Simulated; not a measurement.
# F8C2Bi, PBE: a self-consistent calculation at fixed positions

Program: an electronic-structure code (development build), plane waves with its own PAW datasets. The cell is a crystal's, with a point defect. It was generated, and needn't be a real material.

## Input

Lengths are in Å, energies in eV and positions fractional. Keys for the starting density, mixing and convergence are left out.

```yaml
crystal:
  lattice:
    - [0.005208, 4.860218, -0.070576]
    - [4.724762, -2.425024, 0.130976]
    - [-0.078965, 2.549638, -8.394074]
  atoms:
    - { symbol: F, position: [0.241405, 0.819435, 0.592474] }
    - { symbol: F, position: [0.059087, 0.694805, 0.89496] }
    - { symbol: F, position: [0.744332, 0.182748, 0.403304] }
    - { symbol: F, position: [0.9571, 0.309353, 0.104624] }
    - { symbol: C, position: [0.321524, 0.752069, 0.752275] }
    - { symbol: C, position: [0.691989, 0.240478, 0.239137] }
    - { symbol: F, position: [0.408269, 0.502569, 0.711137] }
    - { symbol: F, position: [0.639641, 0.976379, 0.791785] }
    - { symbol: F, position: [0.620801, 0.51899, 0.287479] }
    - { symbol: F, position: [0.357615, 0.000265, 0.230823] }
    - { symbol: Bi, position: [0.54783, 0.725414, 0.02933] }
kpoints:
  mp_grid: { grid: [4, 4, 2], shift: [0.5, 0.0, 0.5] }
magnetization:
  spin_polarized: false
scf:
  occupations: { method: fermi_dirac }
  lower_state_search: "off"
hamiltonian:
  pseudopotentials: { kind: paw }
  xc: pbe
basis:
  ecutwfc: 420
```

## Result

- Free energy: -19350.6109 eV per cell, -1759.1464 eV per atom (its zero depends on the PAW datasets)
- Energy extrapolated to zero smearing: -19350.5257 eV per cell
- Valence electrons: 79
- k-points at the start of the run: 16
- Spin: not polarised

Electrons near each atom are the smooth valence density's integral over a sphere (radii in Å: F 0.96, C 1.06, Bi 1.40). The spheres may overlap, only waves up to 11 Å⁻¹ are summed, and the values aren't ionic charges.

| Atom | Electrons |
|---|---|
| F 1 | 6.55 |
| F 2 | 6.75 |
| F 3 | 6.57 |
| F 4 | 6.75 |
| C 5 | 4.02 |
| C 6 | 4.04 |
| F 7 | 6.65 |
| F 8 | 6.66 |
| F 9 | 6.60 |
| F 10 | 6.67 |
| Bi 11 | 12.65 |

Long-wave Fourier components of the smooth valence density, as its integral over the cell times exp(-iG·r), in electrons:

| h k l | d, Å | Re | Im |
|---|---|---|---|
| 0 0 1 | 8.353 | 12.1 | -2.77 |
| 0 1 0 | 4.726 | -0.64 | 12.7 |
| 1 -1 1 | 4.220 | -4.34 | 10.8 |
| 1 0 1 | 4.200 | 12.7 | 4.39 |
| 0 0 2 | 4.176 | -9.81 | -2.40 |
| 1 0 0 | 4.176 | -17.5 | 3.35 |
| 0 1 -1 | 4.167 | 12.8 | 9.85 |
| 1 -1 0 | 4.140 | -15.9 | 9.45 |
| 0 1 1 | 4.061 | -20.5 | 9.64 |
| 1 -1 2 | 3.478 | 6.16 | 4.76 |
| 1 0 2 | 3.436 | -1.27 | 3.58 |
| 1 0 -1 | 3.397 | -10.6 | 1.83 |
| 1 -1 -1 | 3.348 | 10.6 | 9.04 |
| 0 1 -2 | 3.177 | -2.40 | 4.55 |

This state isn't known to be the ground state.
